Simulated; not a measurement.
# YbMn6Ge6, PBE: a self-consistent calculation at fixed positions

Program: an electronic-structure code (development build), plane waves with its own PAW datasets. The cell is a known structure type with other elements put in, then strained and with its atoms displaced. It was generated, and needn't be a real material.

## Input

Lengths are in Å, energies in eV and positions fractional. Keys for the starting density, mixing and convergence are left out.

```yaml
crystal:
  lattice:
    - [5.150171, -0.093857, -0.049632]
    - [-2.656368, 4.481116, 0.069205]
    - [-0.07747, 0.080004, 8.170332]
  atoms:
    - { symbol: Yb, position: [0.008444, 0.990574, 0.99918] }
    - { symbol: Mn, position: [0.483097, 0.005742, 0.241909] }
    - { symbol: Mn, position: [0.497957, 0.488629, 0.253572] }
    - { symbol: Mn, position: [0.003996, 0.516801, 0.251364] }
    - { symbol: Mn, position: [0.994592, 0.501949, 0.742148] }
    - { symbol: Mn, position: [0.491111, 0.492671, 0.751262] }
    - { symbol: Mn, position: [0.501976, 0.997816, 0.751052] }
    - { symbol: Ge, position: [0.321463, 0.658459, 0.490613] }
    - { symbol: Ge, position: [0.679747, 0.33128, 0.492347] }
    - { symbol: Ge, position: [0.328726, 0.673351, 0.9979] }
    - { symbol: Ge, position: [0.654158, 0.321681, 0.003106] }
    - { symbol: Ge, position: [0.996269, 0.989397, 0.346142] }
    - { symbol: Ge, position: [0.988472, 0.990807, 0.665187] }
kpoints:
  mp_grid: { grid: [4, 4, 3], shift: [0.0, 0.0, 0.0] }
magnetization:
  spin_polarized: false
scf:
  occupations: { method: fermi_dirac }
  lower_state_search: "off"
hamiltonian:
  pseudopotentials: { kind: paw }
  xc: pbe
basis:
  ecutwfc: 420
```

## Result

- Free energy: -62959.6602 eV per cell, -4843.0508 eV per atom (its zero depends on the PAW datasets)
- Energy extrapolated to zero smearing: -62959.3016 eV per cell
- Valence electrons: 198
- k-points at the start of the run: 26
- Spin: not polarised

Electrons near each atom are the smooth valence density's integral over a sphere (radii in Å: Yb 1.40, Mn 1.40, Ge 1.40). The spheres may overlap, only waves up to 11 Å⁻¹ are summed, and the values aren't ionic charges.

| Atom | Electrons |
|---|---|
| Yb 1 | 22.22 |
| Mn 2 | 14.97 |
| Mn 3 | 14.91 |
| Mn 4 | 14.99 |
| Mn 5 | 14.90 |
| Mn 6 | 14.83 |
| Mn 7 | 14.88 |
| Ge 8 | 13.19 |
| Ge 9 | 13.21 |
| Ge 10 | 13.28 |
| Ge 11 | 13.31 |
| Ge 12 | 13.06 |
| Ge 13 | 13.08 |

Long-wave Fourier components of the smooth valence density, as its integral over the cell times exp(-iG·r), in electrons:

| h k l | d, Å | Re | Im |
|---|---|---|---|
| 0 0 1 | 8.168 | 8.20 | -0.87 |
| 1 -1 0 | 4.523 | -7.11 | -6.27 |
| 0 1 0 | 4.431 | -4.49 | 1.78 |
| 1 0 0 | 4.382 | -4.16 | -2.47 |
| 0 0 2 | 4.084 | -18.6 | 1.80 |
| 1 -1 -1 | 4.001 | 11.2 | -3.97 |
| 0 1 1 | 3.927 | 9.99 | 1.70 |
| 1 -1 1 | 3.913 | 3.15 | -1.75 |
| 1 0 -1 | 3.872 | 5.55 | -3.27 |
| 0 1 -1 | 3.864 | 9.88 | -0.55 |
| 1 0 1 | 3.852 | 1.80 | -1.31 |
| 1 -1 -2 | 3.071 | 8.67 | -0.83 |
| 0 1 2 | 3.032 | 9.73 | -0.79 |
| 1 0 -2 | 2.997 | 9.69 | 0.42 |

This state isn't known to be the ground state.
